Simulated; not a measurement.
# Cl6Cs2BiTb, PBEsol: a self-consistent calculation at fixed positions

Program: an electronic-structure code (development build), plane waves with its own PAW datasets. The cell is a known structure type with other elements put in, at an estimated volume. It was generated, and needn't be a real material.

## Input

Lengths are in Å, energies in eV and positions fractional. Keys for the starting density, mixing and convergence are left out.

```yaml
crystal:
  lattice:
    - [0.0, 5.40987, 5.40987]
    - [5.40987, 0.0, 5.40987]
    - [5.40987, 5.40987, 0.0]
  atoms:
    - { symbol: Cl, position: [0.75, 0.25, 0.25] }
    - { symbol: Cl, position: [0.25, 0.75, 0.25] }
    - { symbol: Cl, position: [0.25, 0.75, 0.75] }
    - { symbol: Cl, position: [0.75, 0.25, 0.75] }
    - { symbol: Cl, position: [0.25, 0.25, 0.75] }
    - { symbol: Cl, position: [0.75, 0.75, 0.25] }
    - { symbol: Cs, position: [0.25, 0.25, 0.25] }
    - { symbol: Cs, position: [0.75, 0.75, 0.75] }
    - { symbol: Bi, position: [0.5, 0.5, 0.5] }
    - { symbol: Tb, position: [0.0, 0.0, 0.0] }
kpoints:
  mp_grid: { grid: [3, 3, 3], shift: [0.0, 0.0, 0.0] }
magnetization:
  spin_polarized: false
scf:
  occupations: { method: fermi_dirac }
  lower_state_search: "off"
hamiltonian:
  pseudopotentials: { kind: paw }
  xc: pbesol
basis:
  ecutwfc: 420
```

## Result

- Free energy: -39626.7951 eV per cell, -3962.6795 eV per atom (its zero depends on the PAW datasets)
- Energy extrapolated to zero smearing: -39626.3228 eV per cell
- Valence electrons: 94
- k-points at the start of the run: 4
- Spin: not polarised

Electrons near each atom are the smooth valence density's integral over a sphere (radii in Å: Cl 1.28, Cs 1.40, Bi 1.40, Tb 1.40). The spheres may overlap, only waves up to 11 Å⁻¹ are summed, and the values aren't ionic charges.

| Atom | Electrons |
|---|---|
| Cl 1 | 6.23 |
| Cl 2 | 6.23 |
| Cl 3 | 6.23 |
| Cl 4 | 6.23 |
| Cl 5 | 6.23 |
| Cl 6 | 6.23 |
| Cs 7 | 6.67 |
| Cs 8 | 6.67 |
| Bi 9 | 12.74 |
| Tb 10 | 16.99 |

Long-wave Fourier components of the smooth valence density, as its integral over the cell times exp(-iG·r), in electrons:

| h k l | d, Å | Re | Im |
|---|---|---|---|
| 0 0 1 | 6.247 | 3.99 | 0.00 |
| 0 1 0 | 6.247 | 3.99 | 0.00 |
| 1 0 0 | 6.247 | 3.99 | 0.00 |
| 1 1 1 | 6.247 | 3.99 | 0.00 |
| 0 1 1 | 5.410 | 26.9 | 0.00 |
| 1 0 1 | 5.410 | 26.9 | 0.00 |
| 1 1 0 | 5.410 | 26.9 | 0.00 |
| 1 1 2 | 3.825 | 22.9 | 0.00 |
| 1 -1 0 | 3.825 | 22.9 | 0.00 |
| 1 2 1 | 3.825 | 22.9 | 0.00 |
| 2 1 1 | 3.825 | 22.9 | 0.00 |
| 0 1 -1 | 3.825 | 22.9 | 0.00 |
| 1 0 -1 | 3.825 | 22.9 | 0.00 |
| 1 -1 1 | 3.262 | 3.93 | 0.00 |

This state isn't known to be the ground state.
